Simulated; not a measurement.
# Mn2, PBEsol: a self-consistent calculation at fixed positions

Program: an electronic-structure code (development build), plane waves with its own PAW datasets. The cell is a known structure type with other elements put in, at an estimated volume. It was generated, and needn't be a real material.

## Input

Lengths are in Å, energies in eV and positions fractional. Keys for the starting density, mixing and convergence are left out.

```yaml
crystal:
  lattice:
    - [2.77817927, 0.02985542, 0.02735809]
    - [0.02507953, 2.66156145, 0.09603718]
    - [0.01060753, 0.05214145, 3.85152491]
  atoms:
    - { symbol: Mn, position: [0.006325799, 0.013822497, 0.005659333], spin: 4.2, spin_axis: [0.0, 0.0, 1.0] }
    - { symbol: Mn, position: [0.532512676, 0.500408013, 0.511410155], spin: 4.2, spin_axis: [0.46811, 0.0, -0.88367] }
kpoints:
  mp_grid: { grid: [6, 7, 5], shift: [0.5, 0.0, 0.5] }
magnetization:
  noncollinear: true
  spin_orbit: false
scf:
  occupations: { method: fermi_dirac }
hamiltonian:
  pseudopotentials: { kind: paw }
  xc: pbesol
basis:
  ecutwfc: 420
```

## Result

The moments were held by a constraint that the input above leaves out: spin_locking {"lock_directions": true}.

- Free energy: -7736.7198 eV per cell, -3868.3599 eV per atom (its zero depends on the PAW datasets)
- Energy extrapolated to zero smearing: -7736.6766 eV per cell
- Valence electrons: 30
- k-points at the start of the run: 105
- Spin: spinor wavefunctions
- Total spin moment of the cell: about (1.4, 0.0, 0.3) μB

Electrons near each atom are the smooth valence density's integral over a sphere (radii in Å: Mn 1.40). The spheres may overlap, only waves up to 11 Å⁻¹ are summed, and the values aren't ionic charges. The spin moments are the program's own, under a smooth weight round each atom that overlaps its neighbours', so an atom can show some of a neighbour's spin and they needn't add up to the total.

| Atom | Electrons | Spin moment (x, y, z), μB |
|---|---|---|
| Mn 1 | 14.43 | 0.01, 0.00, 2.64 |
| Mn 2 | 14.43 | 1.25, 0.00, -2.32 |

Long-wave Fourier components of the smooth valence density, as its integral over the cell times exp(-iG·r), in electrons:

| h k l | d, Å | Re | Im |
|---|---|---|---|
| 0 0 1 | 3.847 | 0.02 | 0.43 |
| 1 0 0 | 2.778 | 0.20 | 1.62 |
| 0 1 0 | 2.660 | -0.04 | -0.81 |
| 1 0 1 | 2.265 | 16.4 | -2.91 |
| 0 1 1 | 2.240 | 16.5 | -1.63 |
| 1 0 -1 | 2.240 | 16.5 | -1.13 |
| 0 1 -1 | 2.139 | 15.8 | 0.14 |
| 1 1 0 | 1.940 | 14.2 | -2.39 |
| 0 0 2 | 1.923 | 14.2 | -1.53 |
| 1 -1 0 | 1.902 | 14.0 | -1.08 |
| 1 1 1 | 1.764 | 0.17 | 0.74 |
| 1 -1 -1 | 1.724 | 0.03 | 1.34 |
| 1 1 -1 | 1.702 | 0.03 | 0.27 |
| 1 -1 1 | 1.687 | 0.23 | 1.72 |
